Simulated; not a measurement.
# PbCuHo, PBE: a self-consistent calculation at fixed positions

Program: an electronic-structure code (development build), plane waves with its own PAW datasets. The cell is a known structure type with other elements put in, then strained and with its atoms displaced. It was generated, and needn't be a real material.

## Input

Lengths are in Å, energies in eV and positions fractional. Keys for the starting density, mixing and convergence are left out.

```yaml
crystal:
  lattice:
    - [0.148629, 3.138727, 3.109851]
    - [3.48869, -0.081387, 3.339866]
    - [3.387221, 3.267274, 0.020082]
  atoms:
    - { symbol: Pb, position: [0.020707, 0.003201, 0.009138] }
    - { symbol: Cu, position: [0.246184, 0.249668, 0.247192] }
    - { symbol: Ho, position: [0.495657, 0.497282, 0.503573] }
kpoints:
  mp_grid: { grid: [5, 5, 5], shift: [0.5, 0.0, 0.0] }
magnetization:
  spin_polarized: false
scf:
  occupations: { method: fermi_dirac, width: 0.0177 }
  lower_state_search: "off"
hamiltonian:
  pseudopotentials: { kind: paw }
  xc: pbe
basis:
  ecutwfc: 420
```

## Result

- Free energy: -29848.8798 eV per cell, -9949.6266 eV per atom (its zero depends on the PAW datasets)
- Energy extrapolated to zero smearing: -29848.8514 eV per cell
- Valence electrons: 54
- k-points at the start of the run: 63
- Spin: not polarised

Electrons near each atom are the smooth valence density's integral over a sphere (radii in Å: Pb 1.40, Cu 1.40, Ho 1.40). The spheres may overlap, only waves up to 11 Å⁻¹ are summed, and the values aren't ionic charges.

| Atom | Electrons |
|---|---|
| Pb 1 | 12.19 |
| Cu 2 | 18.62 |
| Ho 3 | 18.99 |

Long-wave Fourier components of the smooth valence density, as its integral over the cell times exp(-iG·r), in electrons:

| h k l | d, Å | Re | Im |
|---|---|---|---|
| 0 1 0 | 3.937 | -6.30 | -16.6 |
| 1 1 1 | 3.802 | -7.19 | 13.7 |
| 0 0 1 | 3.780 | -6.03 | -16.1 |
| 1 0 0 | 3.581 | -5.95 | -17.2 |
| 0 1 1 | 3.356 | 7.64 | -1.01 |
| 1 0 1 | 3.238 | 7.14 | -2.09 |
| 1 1 0 | 3.203 | 7.05 | -0.96 |
| 1 2 1 | 2.411 | 29.9 | -0.24 |
| 0 1 -1 | 2.356 | 29.4 | 0.44 |
| 1 1 2 | 2.352 | 29.2 | -0.65 |
| 1 -1 0 | 2.309 | 28.9 | -0.18 |
| 1 0 -1 | 2.233 | 28.0 | 0.25 |
| 2 1 1 | 2.206 | 27.4 | -0.29 |
| 0 2 1 | 2.056 | -5.63 | 11.0 |

This state isn't known to be the ground state.
